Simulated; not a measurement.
# Sc2Pb6, a composed functional: a self-consistent calculation at fixed positions

Program: an electronic-structure code (development build), plane waves with its own PAW datasets. The cell is a known structure type with other elements put in, at an estimated volume. It was generated, and needn't be a real material.

## Input

Lengths are in Å, energies in eV and positions fractional. Keys for the starting density, mixing and convergence are left out.

```yaml
crystal:
  lattice:
    - [3.429849, 5.940672, 0.0]
    - [-3.429849, 5.940672, 0.0]
    - [0.0, 0.0, 5.259102]
  atoms:
    - { symbol: Sc, position: [0.3333, 0.3334, 0.25] }
    - { symbol: Sc, position: [0.6666, 0.6667, 0.75] }
    - { symbol: Pb, position: [0.833, 0.833, 0.25] }
    - { symbol: Pb, position: [0.167, 0.666, 0.75] }
    - { symbol: Pb, position: [0.334, 0.833, 0.25] }
    - { symbol: Pb, position: [0.167, 0.167, 0.75] }
    - { symbol: Pb, position: [0.833, 0.334, 0.25] }
    - { symbol: Pb, position: [0.666, 0.167, 0.75] }
kpoints:
  mp_grid: { grid: [2, 2, 2], shift: [0, 0, 0] }
magnetization:
  spin_polarized: false
scf:
  occupations: { method: fermi_dirac }
hamiltonian:
  pseudopotentials: { kind: paw }
  xc: { exchange: pbesol, correlation: pbesol, exx: { coeff: 0.201 } }
basis:
  ecutwfc: 420
```

## Result

The hybrid ran on the mesh above. Its free energy and density were then corrected to a 3×3×4 mesh, by adding the change that a PBEsol run showed between the two meshes.

- Free energy: -74970.2095 eV per cell, -9371.2762 eV per atom (its zero depends on the PAW datasets)
- Valence electrons: 106
- k-points at the start of the run: 6
- Spin: not polarised

Electrons near each atom are the smooth valence density's integral over a sphere (radii in Å: Sc 1.40, Pb 1.40). The spheres may overlap, only waves up to 11 Å⁻¹ are summed, and the values aren't ionic charges.

| Atom | Electrons |
|---|---|
| Sc 1 | 9.28 |
| Sc 2 | 9.28 |
| Pb 3 | 12.06 |
| Pb 4 | 12.06 |
| Pb 5 | 12.06 |
| Pb 6 | 12.06 |
| Pb 7 | 12.06 |
| Pb 8 | 12.06 |

Long-wave Fourier components of the smooth valence density, as its integral over the cell times exp(-iG·r), in electrons:

| h k l | d, Å | Re | Im |
|---|---|---|---|
| 0 1 0 | 5.941 | 2.32 | 0.00 |
| 1 0 0 | 5.941 | 2.32 | 0.00 |
| 1 1 0 | 5.941 | 2.33 | 0.00 |
| 0 1 1 | 3.938 | 3.44 | 0.00 |
| 0 1 -1 | 3.938 | -3.44 | 0.00 |
| 1 0 1 | 3.938 | 3.44 | 0.00 |
| 1 0 -1 | 3.938 | -3.44 | 0.00 |
| 1 1 1 | 3.938 | -3.43 | 0.00 |
| 1 1 -1 | 3.938 | 3.43 | 0.00 |
| 1 -1 0 | 3.430 | -3.32 | 0.01 |
| 1 2 0 | 3.430 | -3.32 | 0.00 |
| 2 1 0 | 3.430 | -3.32 | 0.00 |
| 0 2 0 | 2.970 | -28.3 | 0.00 |
| 2 0 0 | 2.970 | -28.3 | 0.00 |

This state isn't known to be the ground state.
